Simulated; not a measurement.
# SeCu2O2, RPBE: a self-consistent calculation at fixed positions

Program: an electronic-structure code (development build), plane waves with its own PAW datasets. The cell is a known structure type with other elements put in, then strained and with its atoms displaced. It was generated, and needn't be a real material.

## Input

Lengths are in Å, energies in eV and positions fractional. Keys for the starting density, mixing and convergence are left out.

```yaml
crystal:
  lattice:
    - [0.04736, 3.329625, -0.005674]
    - [3.370549, 0.04736, -0.011707]
    - [1.727327, 1.697397, -5.369359]
  atoms:
    - { symbol: Se, position: [0.014497, 0.956921, 0.005765] }
    - { symbol: Cu, position: [0.340604, 0.311446, 0.298276] }
    - { symbol: Cu, position: [0.64175, 0.636612, 0.69156] }
    - { symbol: O, position: [0.532179, 0.036502, 0.995] }
    - { symbol: O, position: [0.020304, 0.479913, 0.9989] }
kpoints:
  mp_grid: { grid: [6, 6, 4], shift: [0.0, 0.0, 0.0] }
magnetization:
  spin_polarized: false
scf:
  occupations: { method: tetrahedron }
  lower_state_search: "off"
hamiltonian:
  pseudopotentials: { kind: paw }
  xc: rpbe
basis:
  ecutwfc: 420
```

## Result

- Free energy: -19862.1400 eV per cell, -3972.4280 eV per atom (its zero depends on the PAW datasets)
- Valence electrons: 66
- k-points at the start of the run: 76
- Spin: not polarised

Electrons near each atom are the smooth valence density's integral over a sphere (radii in Å: Se 1.40, Cu 1.40, O 0.95). The spheres may overlap, only waves up to 11 Å⁻¹ are summed, and the values aren't ionic charges.

| Atom | Electrons |
|---|---|
| Se 1 | 18.19 |
| Cu 2 | 18.24 |
| Cu 3 | 18.18 |
| O 4 | 6.12 |
| O 5 | 6.10 |

Long-wave Fourier components of the smooth valence density, as its integral over the cell times exp(-iG·r), in electrons:

| h k l | d, Å | Re | Im |
|---|---|---|---|
| 0 0 1 | 5.361 | 13.1 | -0.66 |
| 0 1 1 | 3.221 | -7.77 | -2.61 |
| 0 1 0 | 3.208 | -4.70 | -1.18 |
| 1 0 1 | 3.182 | -5.95 | -2.71 |
| 1 0 0 | 3.176 | -6.26 | -1.67 |
| 0 0 2 | 2.680 | -3.56 | -1.79 |
| 0 1 2 | 2.460 | 33.2 | 6.21 |
| 0 1 -1 | 2.443 | 34.1 | 4.72 |
| 1 0 2 | 2.440 | 34.1 | 1.61 |
| 1 0 -1 | 2.432 | 34.3 | 0.49 |
| 1 1 1 | 2.402 | 27.1 | 9.18 |
| 1 -1 0 | 2.335 | 26.6 | -5.15 |
| 1 1 2 | 2.198 | -4.53 | 0.25 |
| 1 1 0 | 2.186 | -7.40 | 0.91 |

This state isn't known to be the ground state.
